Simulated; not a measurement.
# Nd4Si4, PBE: a self-consistent calculation at fixed positions

Program: an electronic-structure code (development build), plane waves with its own PAW datasets. The cell is a known structure type with other elements put in, at an estimated volume. It was generated, and needn't be a real material.

## Input

Lengths are in Å, energies in eV and positions fractional. Keys for the starting density, mixing and convergence are left out.

```yaml
crystal:
  lattice:
    - [4.30659187, 0.0, 0.0]
    - [2.15329643, -5.46278187, 0.0]
    - [0.0, 0.0, -8.10916694]
  atoms:
    - { symbol: Nd, position: [0.35806, 0.28388, 0.375] }
    - { symbol: Nd, position: [0.35806, 0.28388, 0.875] }
    - { symbol: Nd, position: [0.64194, 0.71612, 0.125] }
    - { symbol: Nd, position: [0.64194, 0.71612, 0.625] }
    - { symbol: Si, position: [0.07009, 0.85982, 0.375] }
    - { symbol: Si, position: [0.07009, 0.85982, 0.875] }
    - { symbol: Si, position: [0.92991, 0.14018, 0.125] }
    - { symbol: Si, position: [0.92991, 0.14018, 0.625] }
kpoints:
  mp_grid: { grid: [5, 4, 3], shift: [0.5, 0.5, 0.5] }
magnetization:
  spin_polarized: true
scf:
  occupations: { method: gaussian, width: 0.0491 }
hamiltonian:
  pseudopotentials: { kind: paw }
  xc: pbe
basis:
  ecutwfc: 420
```

## Result

- Free energy: -31872.7111 eV per cell, -3984.0889 eV per atom (its zero depends on the PAW datasets)
- Energy extrapolated to zero smearing: -31872.7055 eV per cell
- Valence electrons: 72
- k-points at the start of the run: 30 (the crystal's symmetry wasn't imposed)
- Spin: collinear
- Total spin moment of the cell: about 15.7 μB

Electrons near each atom are the smooth valence density's integral over a sphere (radii in Å: Nd 1.40, Si 1.40). The spheres may overlap, only waves up to 11 Å⁻¹ are summed, and the values aren't ionic charges. The spin moments are the program's own, from other spheres that don't overlap.

| Atom | Electrons | Spin moment, μB |
|---|---|---|
| Nd 1 | 11.58 | 3.39 |
| Nd 2 | 11.58 | 3.39 |
| Nd 3 | 11.58 | 3.39 |
| Nd 4 | 11.58 | 3.39 |
| Si 5 | 3.37 | -0.01 |
| Si 6 | 3.37 | -0.01 |
| Si 7 | 3.37 | -0.01 |
| Si 8 | 3.37 | -0.01 |

Long-wave Fourier components of the smooth valence density, as the integral over the cell of the density times exp(-iG·r), in electrons:

| h k l | d, Å | Re | Im |
|---|---|---|---|
| 0 1 0 | 5.463 | -1.94 | 0.00 |
| 1 1 0 | 4.007 | -15.1 | 0.00 |
| 1 0 0 | 4.007 | -15.1 | 0.00 |
| 0 1 2 | 3.256 | 23.8 | 0.01 |
| 0 1 -2 | 3.256 | -23.8 | 0.01 |
| 1 1 2 | 2.850 | -20.7 | -0.01 |
| 1 1 -2 | 2.850 | 20.7 | -0.01 |
| 1 0 2 | 2.850 | 20.7 | 0.01 |
| 1 0 -2 | 2.850 | -20.7 | 0.01 |
| 1 2 0 | 2.781 | 21.9 | 0.00 |
| 1 -1 0 | 2.781 | 21.9 | 0.00 |
| 0 2 0 | 2.731 | -22.0 | 0.00 |
| 1 2 2 | 2.293 | -8.76 | 0.00 |
| 1 2 -2 | 2.293 | 8.76 | 0.00 |

This state isn't known to be the ground state. An open f shell has many self-consistent states, and a run often ends in a higher one.
